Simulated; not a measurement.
# Sn2Cd2S8Li4, a composed functional: a self-consistent calculation at fixed positions

Program: an electronic-structure code (development build), plane waves with its own PAW datasets. The cell is strained, with displaced atoms. It was generated, and needn't be a real material.

## Input

Lengths are in Å, energies in eV and positions fractional. Keys for the starting density, mixing and convergence are left out.

```yaml
crystal:
  lattice:
    - [8.084846, 0.012913, -0.150442]
    - [0.011311, 7.048966, 0.050739]
    - [-0.122702, 0.047246, 6.298475]
  atoms:
    - { symbol: Sn, position: [0.520718, 0.171889, 0.816902] }
    - { symbol: Sn, position: [0.010127, 0.864986, 0.364269] }
    - { symbol: Cd, position: [0.485364, 0.90366, 0.296263] }
    - { symbol: Cd, position: [0.032141, 0.189488, 0.842997] }
    - { symbol: S, position: [0.501262, 0.197547, 0.183595] }
    - { symbol: S, position: [0.997186, 0.795521, 0.652832] }
    - { symbol: S, position: [0.519354, 0.804796, 0.695779] }
    - { symbol: S, position: [0.974433, 0.221686, 0.198336] }
    - { symbol: S, position: [0.286771, 0.33828, 0.701487] }
    - { symbol: S, position: [0.207796, 0.625192, 0.232244] }
    - { symbol: S, position: [0.717053, 0.374023, 0.677755] }
    - { symbol: S, position: [0.728913, 0.670608, 0.16936] }
    - { symbol: Li, position: [0.223795, 0.372409, 0.27585] }
    - { symbol: Li, position: [0.262437, 0.701191, 0.820385] }
    - { symbol: Li, position: [0.765883, 0.299012, 0.304402] }
    - { symbol: Li, position: [0.75587, 0.683752, 0.819973] }
kpoints:
  mp_grid: { grid: [3, 3, 3], shift: [0.0, 0.5, 0.0] }
magnetization:
  spin_polarized: false
scf:
  occupations: { method: methfessel_paxton, width: 0.1409 }
  lower_state_search: "off"
hamiltonian:
  pseudopotentials: { kind: paw }
  xc: { exchange: rpbe, correlation: lyp }
basis:
  ecutwfc: 420
```

## Result

- Free energy: -36658.0320 eV per cell, -2291.1270 eV per atom (its zero depends on the PAW datasets)
- Energy extrapolated to zero smearing: -36658.0320 eV per cell
- Valence electrons: 128
- k-points at the start of the run: 14
- Spin: not polarised

Electrons near each atom are the smooth valence density's integral over a sphere (radii in Å: Sn 1.40, Cd 1.40, S 1.32, Li 1.40). The spheres may overlap, only waves up to 11 Å⁻¹ are summed, and the values aren't ionic charges.

| Atom | Electrons |
|---|---|
| Sn 1 | 12.46 |
| Sn 2 | 12.76 |
| Cd 3 | 18.86 |
| Cd 4 | 18.73 |
| S 5 | 5.62 |
| S 6 | 6.00 |
| S 7 | 5.29 |
| S 8 | 5.46 |
| S 9 | 5.43 |
| S 10 | 5.43 |
| S 11 | 5.37 |
| S 12 | 5.23 |
| Li 13 | 3.61 |
| Li 14 | 2.71 |
| Li 15 | 3.42 |
| Li 16 | 3.26 |

Long-wave Fourier components of the smooth valence density, as the integral over the cell of the density times exp(-iG·r), in electrons:

| h k l | d, Å | Re | Im |
|---|---|---|---|
| 1 0 0 | 8.080 | -1.41 | -2.63 |
| 0 1 0 | 7.048 | 24.3 | -7.56 |
| 0 0 1 | 6.295 | 1.06 | -1.37 |
| 1 1 0 | 5.321 | -7.55 | -7.03 |
| 1 -1 0 | 5.302 | -5.08 | 4.75 |
| 1 0 -1 | 5.060 | 1.84 | -7.49 |
| 1 0 1 | 4.876 | 0.64 | 8.27 |
| 0 1 1 | 4.730 | 23.8 | -27.2 |
| 0 1 -1 | 4.661 | -29.6 | -12.1 |
| 1 -1 -1 | 4.129 | 1.58 | -6.35 |
| 1 1 -1 | 4.092 | -5.05 | -13.5 |
| 2 0 0 | 4.040 | 41.8 | -9.38 |
| 1 1 1 | 4.036 | -2.00 | -2.18 |
| 1 -1 1 | 3.985 | 4.77 | 22.0 |

This state isn't known to be the ground state.
